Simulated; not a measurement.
# TiKS2, BLYP: a self-consistent calculation at fixed positions

Program: an electronic-structure code (development build), plane waves with its own PAW datasets. The cell is a known structure type with other elements put in, at an estimated volume. It was generated, and needn't be a real material.

## Input

Lengths are in Å, energies in eV and positions fractional. Keys for the starting density, mixing and convergence are left out.

```yaml
crystal:
  lattice:
    - [1.851315, 3.206569, 0.0]
    - [-1.851315, 3.206569, 0.0]
    - [-1.851315, 1.068853, 7.322005]
  atoms:
    - { symbol: Ti, position: [0.0, 0.0, 0.0] }
    - { symbol: K, position: [0.5, 0.0, 0.5] }
    - { symbol: S, position: [0.274, 0.452, 0.822] }
    - { symbol: S, position: [0.726, 0.548, 0.178] }
kpoints:
  mp_grid: { grid: [6, 6, 3], shift: [0.0, 0.5, 0.5] }
magnetization:
  spin_polarized: false
scf:
  occupations: { method: fermi_dirac }
  lower_state_search: "off"
hamiltonian:
  pseudopotentials: { kind: paw }
  xc: blyp
basis:
  ecutwfc: 420
```

## Result

- Free energy: -5868.2233 eV per cell, -1467.0558 eV per atom (its zero depends on the PAW datasets)
- Energy extrapolated to zero smearing: -5868.1642 eV per cell
- Valence electrons: 33
- k-points at the start of the run: 33
- Spin: not polarised

Electrons near each atom are the smooth valence density's integral over a sphere (radii in Å: Ti 1.40, K 1.40, S 1.32). The spheres may overlap, only waves up to 11 Å⁻¹ are summed, and the values aren't ionic charges.

| Atom | Electrons |
|---|---|
| Ti 1 | 10.88 |
| K 2 | 7.87 |
| S 3 | 5.45 |
| S 4 | 5.45 |

Long-wave Fourier components of the smooth valence density, as its integral over the cell times exp(-iG·r), in electrons:

| h k l | d, Å | Re | Im |
|---|---|---|---|
| 0 0 1 | 7.322 | 7.56 | 0.00 |
| 0 0 2 | 3.661 | 9.63 | 0.00 |
| 0 1 1 | 3.173 | 1.38 | 0.00 |
| 1 1 0 | 3.173 | 1.38 | 0.00 |
| 1 0 0 | 3.173 | 1.38 | 0.00 |
| 1 0 -1 | 3.078 | 7.19 | 0.00 |
| 0 1 0 | 3.078 | 7.19 | 0.00 |
| 1 1 1 | 3.078 | 7.19 | 0.00 |
| 1 1 -1 | 2.769 | 15.3 | 0.00 |
| 0 1 2 | 2.769 | 15.3 | 0.00 |
| 1 0 1 | 2.769 | 15.3 | 0.00 |
| 1 0 -2 | 2.590 | -0.65 | 0.00 |
| 1 1 2 | 2.590 | -0.65 | 0.00 |
| 0 1 -1 | 2.590 | -0.65 | 0.00 |

This state isn't known to be the ground state.
